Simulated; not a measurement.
# Ba2Sb2Li2, BLYP with spin-orbit coupling: a self-consistent calculation at fixed positions

Program: an electronic-structure code (development build), plane waves with its own PAW datasets. The cell is strained, with displaced atoms. It was generated, and needn't be a real material.

## Input

Lengths are in Å, energies in eV and positions fractional. Keys for the starting density, mixing and convergence are left out.

```yaml
crystal:
  lattice:
    - [4.923139, 0.032595, -0.003517]
    - [-2.433341, 4.291587, 0.007911]
    - [-0.006472, 0.013073, 9.181572]
  atoms:
    - { symbol: Ba, position: [0.99397, 0.056587, 0.974257] }
    - { symbol: Ba, position: [0.028226, 0.068098, 0.457847] }
    - { symbol: Sb, position: [0.625538, 0.257673, 0.256414] }
    - { symbol: Sb, position: [0.376652, 0.744513, 0.768743] }
    - { symbol: Li, position: [0.35498, 0.620704, 0.229402] }
    - { symbol: Li, position: [0.645279, 0.362054, 0.727439] }
kpoints:
  mp_grid: { grid: [4, 4, 2], shift: [0.5, 0.5, 0.5] }
magnetization:
  noncollinear: true
  spin_orbit: true
scf:
  occupations: { method: fermi_dirac }
hamiltonian:
  pseudopotentials: { kind: paw_fr }
  xc: blyp
basis:
  ecutwfc: 420
```

## Result

- Free energy: -25368.9638 eV per cell, -4228.1606 eV per atom (its zero depends on the PAW datasets)
- Energy extrapolated to zero smearing: -25368.9635 eV per cell
- Valence electrons: 56
- k-points at the start of the run: 16
- Spin: spinor wavefunctions, with every site's spin moment under 0.01 μB

Electrons near each atom are the smooth valence density's integral over a sphere (radii in Å: Ba 1.40, Sb 1.40, Li 1.40). The spheres may overlap, only waves up to 11 Å⁻¹ are summed, and the values aren't ionic charges.

| Atom | Electrons |
|---|---|
| Ba 1 | 7.38 |
| Ba 2 | 7.39 |
| Sb 3 | 13.30 |
| Sb 4 | 13.25 |
| Li 5 | 2.65 |
| Li 6 | 2.62 |

Long-wave Fourier components of the smooth valence density, as the integral over the cell of the density times exp(-iG·r), in electrons:

| h k l | d, Å | Re | Im |
|---|---|---|---|
| 0 0 1 | 9.181 | 1.26 | -0.93 |
| 0 0 2 | 4.591 | -17.0 | 7.46 |
| 0 1 0 | 4.308 | 6.47 | -4.48 |
| 1 0 0 | 4.299 | -7.92 | -0.66 |
| 1 -1 0 | 4.250 | -5.61 | 3.53 |
| 0 1 1 | 3.904 | -18.8 | 2.29 |
| 0 1 -1 | 3.895 | 19.2 | 2.53 |
| 1 0 1 | 3.893 | 11.3 | -1.16 |
| 1 0 -1 | 3.893 | -12.1 | -0.10 |
| 1 -1 -1 | 3.861 | 11.2 | 3.21 |
| 1 -1 1 | 3.853 | -12.4 | 1.83 |
| 0 1 2 | 3.146 | 9.27 | 1.22 |
| 1 0 2 | 3.138 | 23.1 | 0.81 |
| 1 0 -2 | 3.138 | 20.6 | -2.20 |

This state isn't known to be the ground state.
